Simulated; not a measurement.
# SO2Sm2, PBE with spin-orbit coupling: a self-consistent calculation at fixed positions

Program: an electronic-structure code (development build), plane waves with its own PAW datasets. The cell is strained, with displaced atoms. It was generated, and needn't be a real material.

## Input

Lengths are in Å, energies in eV and positions fractional. Keys for the starting density, mixing and convergence are left out.

```yaml
crystal:
  lattice:
    - [1.929472, 3.340431, -0.006742]
    - [-1.933373, 3.342683, 0.008888]
    - [-0.026966, 0.002137, 6.69665]
  atoms:
    - { symbol: S, position: [0.003807, 0.9826, 0.994405] }
    - { symbol: O, position: [0.335681, 0.345336, 0.63688] }
    - { symbol: O, position: [0.645335, 0.655797, 0.35545] }
    - { symbol: Sm, position: [0.340656, 0.355624, 0.297367], spin: 5, spin_axis: [-0.00403, 0.00032, 0.99999] }
    - { symbol: Sm, position: [0.675314, 0.690352, 0.725637], spin: -5, spin_axis: [-0.00403, 0.00032, 0.99999] }
kpoints:
  mp_grid: { grid: [5, 5, 3], shift: [0.5, 0.5, 0.0] }
magnetization:
  noncollinear: true
  spin_orbit: true
scf:
  occupations: { method: fermi_dirac }
hamiltonian:
  pseudopotentials: { kind: paw_fr }
  xc: pbe
basis:
  ecutwfc: 420
```

## Result

- Free energy: -18551.8157 eV per cell, -3710.3631 eV per atom (its zero depends on the PAW datasets)
- Energy extrapolated to zero smearing: -18551.6353 eV per cell
- Valence electrons: 50
- k-points at the start of the run: 75
- Spin: spinor wavefunctions
- Total spin moment of the cell: about (8.8, -3.7, 2.5) μB

Electrons near each atom are the smooth valence density's integral over a sphere (radii in Å: S 1.32, O 0.95, Sm 1.40). The spheres may overlap, only waves up to 11 Å⁻¹ are summed, and the values aren't ionic charges. The spin moments are the program's own, under a smooth weight round each atom that overlaps its neighbours', so an atom can show some of a neighbour's spin and they needn't add up to the total.

| Atom | Electrons | Spin moment (x, y, z), μB |
|---|---|---|
| S 1 | 5.39 | -0.11, 0.05, -0.03 |
| O 2 | 5.71 | 0.07, -0.03, 0.02 |
| O 3 | 5.73 | 0.10, -0.04, 0.03 |
| Sm 4 | 13.90 | 4.33, -1.66, 1.18 |
| Sm 5 | 13.78 | 4.25, -1.93, 1.29 |

Long-wave Fourier components of the smooth valence density, as the integral over the cell of the density times exp(-iG·r), in electrons:

| h k l | d, Å | Re | Im |
|---|---|---|---|
| 0 0 1 | 6.697 | -8.15 | 0.45 |
| 0 0 2 | 3.348 | -15.8 | 2.63 |
| 0 1 0 | 3.346 | -11.7 | 1.73 |
| 1 0 0 | 3.343 | -11.8 | 0.06 |
| 1 1 0 | 3.342 | -9.99 | 1.94 |
| 0 1 1 | 3.002 | -0.70 | 3.35 |
| 1 0 -1 | 2.999 | 16.8 | 0.11 |
| 1 1 1 | 2.991 | 14.2 | -4.35 |
| 1 1 -1 | 2.989 | -1.10 | 1.96 |
| 0 1 -1 | 2.984 | 16.6 | -0.92 |
| 1 0 1 | 2.983 | -0.89 | 2.36 |
| 0 1 2 | 2.376 | 6.80 | -3.06 |
| 1 0 -2 | 2.373 | 9.29 | 0.00 |
| 1 1 2 | 2.366 | 9.80 | 0.68 |

This state isn't known to be the ground state. An open f shell has many self-consistent states, and a run often ends in a higher one.
